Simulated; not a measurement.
# S6Mg2, LC-ωPBE: a self-consistent calculation at fixed positions

Program: an electronic-structure code (development build), plane waves with its own PAW datasets. The cell is a crystal's, with a point defect. It was generated, and needn't be a real material.

## Input

Lengths are in Å, energies in eV and positions fractional. Keys for the starting density, mixing and convergence are left out.

```yaml
crystal:
  lattice:
    - [0.004589, 3.592648, 3.590889]
    - [3.541322, 0.019065, 3.576412]
    - [3.556313, 3.593163, 0.004075]
  atoms:
    - { symbol: S, position: [0.722237, 0.261189, 0.261656] }
    - { symbol: S, position: [0.227799, 0.71827, 0.314554] }
    - { symbol: S, position: [0.277174, 0.736487, 0.723778] }
    - { symbol: S, position: [0.738044, 0.293263, 0.770924] }
    - { symbol: S, position: [0.246094, 0.258563, 0.798827] }
    - { symbol: S, position: [0.783596, 0.700091, 0.214516] }
    - { symbol: Mg, position: [0.228923, 0.284243, 0.212949] }
    - { symbol: Mg, position: [0.77229, 0.76802, 0.72293] }
kpoints:
  mp_grid: { grid: [3, 3, 3], shift: [0, 0, 0] }
magnetization:
  spin_polarized: false
scf:
  occupations: { method: cold, width: 0.0572 }
hamiltonian:
  pseudopotentials: { kind: paw }
  xc: lc_wpbe
total_charge: 1
basis:
  ecutwfc: 420
```

## Result

The hybrid ran on the mesh above. Its free energy and density were then corrected to a 4×5×4 mesh, by adding the change that a PBE run showed between the two meshes.

- Free energy: -9270.1643 eV per cell, -1158.7705 eV per atom (its zero depends on the PAW datasets)
- Valence electrons: 55
- k-points at the start of the run: 14
- Spin: not polarised

Electrons near each atom are the smooth valence density's integral over a sphere (radii in Å: S 1.32, Mg 1.40). The spheres may overlap, only waves up to 11 Å⁻¹ are summed, and the values aren't ionic charges.

| Atom | Electrons |
|---|---|
| S 1 | 5.62 |
| S 2 | 5.69 |
| S 3 | 5.67 |
| S 4 | 5.62 |
| S 5 | 5.70 |
| S 6 | 5.68 |
| Mg 7 | 10.04 |
| Mg 8 | 9.86 |

Long-wave Fourier components of the smooth valence density, as its integral over the cell times exp(-iG·r), in electrons:

| h k l | d, Å | Re | Im |
|---|---|---|---|
| 1 1 1 | 4.133 | -3.58 | -0.27 |
| 0 0 1 | 4.127 | 0.65 | 0.24 |
| 1 0 0 | 4.126 | 2.13 | -0.07 |
| 0 1 0 | 4.104 | -4.56 | 0.04 |
| 1 0 1 | 3.583 | -8.33 | -2.56 |
| 1 1 0 | 3.582 | -8.95 | 2.88 |
| 0 1 1 | 3.546 | -9.58 | -2.38 |
| 2 1 1 | 2.540 | 8.90 | 1.29 |
| 1 1 2 | 2.528 | 8.50 | 4.32 |
| 0 1 -1 | 2.527 | 8.70 | -6.33 |
| 1 0 -1 | 2.524 | 9.07 | -1.10 |
| 1 2 1 | 2.516 | 9.36 | -3.12 |
| 1 -1 0 | 2.514 | 8.88 | 0.72 |
| 2 1 2 | 2.164 | 2.29 | 1.09 |

This state isn't known to be the ground state.
